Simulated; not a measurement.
# Cu2O6H2F2, r2SCAN: a self-consistent calculation at fixed positions

Program: an electronic-structure code (development build), plane waves with its own PAW datasets. The cell is a known structure type with other elements put in, at an estimated volume. It was generated, and needn't be a real material.

## Input

Lengths are in Å, energies in eV and positions fractional. Keys for the starting density, mixing and convergence are left out.

```yaml
crystal:
  lattice:
    - [3.393978, 5.114421, 0.0]
    - [-3.4251, 5.114421, 0.0]
    - [0.294793, 0.390102, 3.48151]
  atoms:
    - { symbol: Cu, position: [0.6478, 0.8063, 0.2875] }
    - { symbol: Cu, position: [0.3522, 0.1937, 0.7125] }
    - { symbol: O, position: [0.3049, 0.4942, 0.7178] }
    - { symbol: O, position: [0.6951, 0.5058, 0.2822] }
    - { symbol: O, position: [0.396, 0.8862, 0.6806] }
    - { symbol: O, position: [0.604, 0.1138, 0.3194] }
    - { symbol: H, position: [0.1629, 0.7815, 0.7345] }
    - { symbol: H, position: [0.8371, 0.2185, 0.2655] }
    - { symbol: O, position: [0.079, 0.8547, 0.2483] }
    - { symbol: O, position: [0.921, 0.1453, 0.7517] }
    - { symbol: F, position: [0.848, 0.7577, 0.8282] }
    - { symbol: F, position: [0.152, 0.2423, 0.1718] }
kpoints:
  mp_grid: { grid: [3, 3, 5], shift: [0.0, 0.5, 0.5] }
magnetization:
  spin_polarized: false
scf:
  occupations: { method: fermi_dirac }
  lower_state_search: "off"
hamiltonian:
  pseudopotentials: { kind: paw }
  xc: r2scan
basis:
  ecutwfc: 500
```

## Result

- Free energy: -18297.4177 eV per cell, -1524.7848 eV per atom (its zero depends on the PAW datasets)
- Energy extrapolated to zero smearing: -18297.1875 eV per cell
- Valence electrons: 90
- k-points at the start of the run: 23
- Spin: not polarised

Electrons near each atom are the smooth valence density's integral over a sphere (radii in Å: Cu 1.40, O 0.95, H 0.66, F 0.96). The spheres may overlap, only waves up to 11 Å⁻¹ are summed, and the values aren't ionic charges.

| Atom | Electrons |
|---|---|
| Cu 1 | 19.78 |
| Cu 2 | 19.78 |
| O 3 | 5.37 |
| O 4 | 5.37 |
| O 5 | 5.54 |
| O 6 | 5.54 |
| H 7 | 0.33 |
| H 8 | 0.33 |
| O 9 | 5.16 |
| O 10 | 5.16 |
| F 11 | 6.65 |
| F 12 | 6.65 |

Long-wave Fourier components of the smooth valence density, as its integral over the cell times exp(-iG·r), in electrons:

| h k l | d, Å | Re | Im |
|---|---|---|---|
| 0 1 0 | 5.682 | 16.8 | 0.00 |
| 1 0 0 | 5.617 | -15.1 | 0.00 |
| 1 1 0 | 5.083 | -30.2 | 0.00 |
| 0 0 1 | 3.482 | -7.49 | 0.00 |
| 1 -1 0 | 3.397 | 20.9 | 0.00 |
| 1 0 1 | 3.151 | 35.1 | 0.00 |
| 1 2 0 | 3.047 | -5.13 | 0.00 |
| 1 1 1 | 3.034 | -8.36 | 0.00 |
| 2 1 0 | 3.017 | 24.7 | 0.00 |
| 0 1 -1 | 2.980 | -20.6 | 0.00 |
| 0 1 1 | 2.957 | 14.4 | 0.00 |
| 0 2 0 | 2.841 | -24.9 | 0.00 |
| 2 0 0 | 2.808 | -11.4 | 0.00 |
| 1 0 -1 | 2.799 | -12.8 | 0.00 |

This state isn't known to be the ground state.
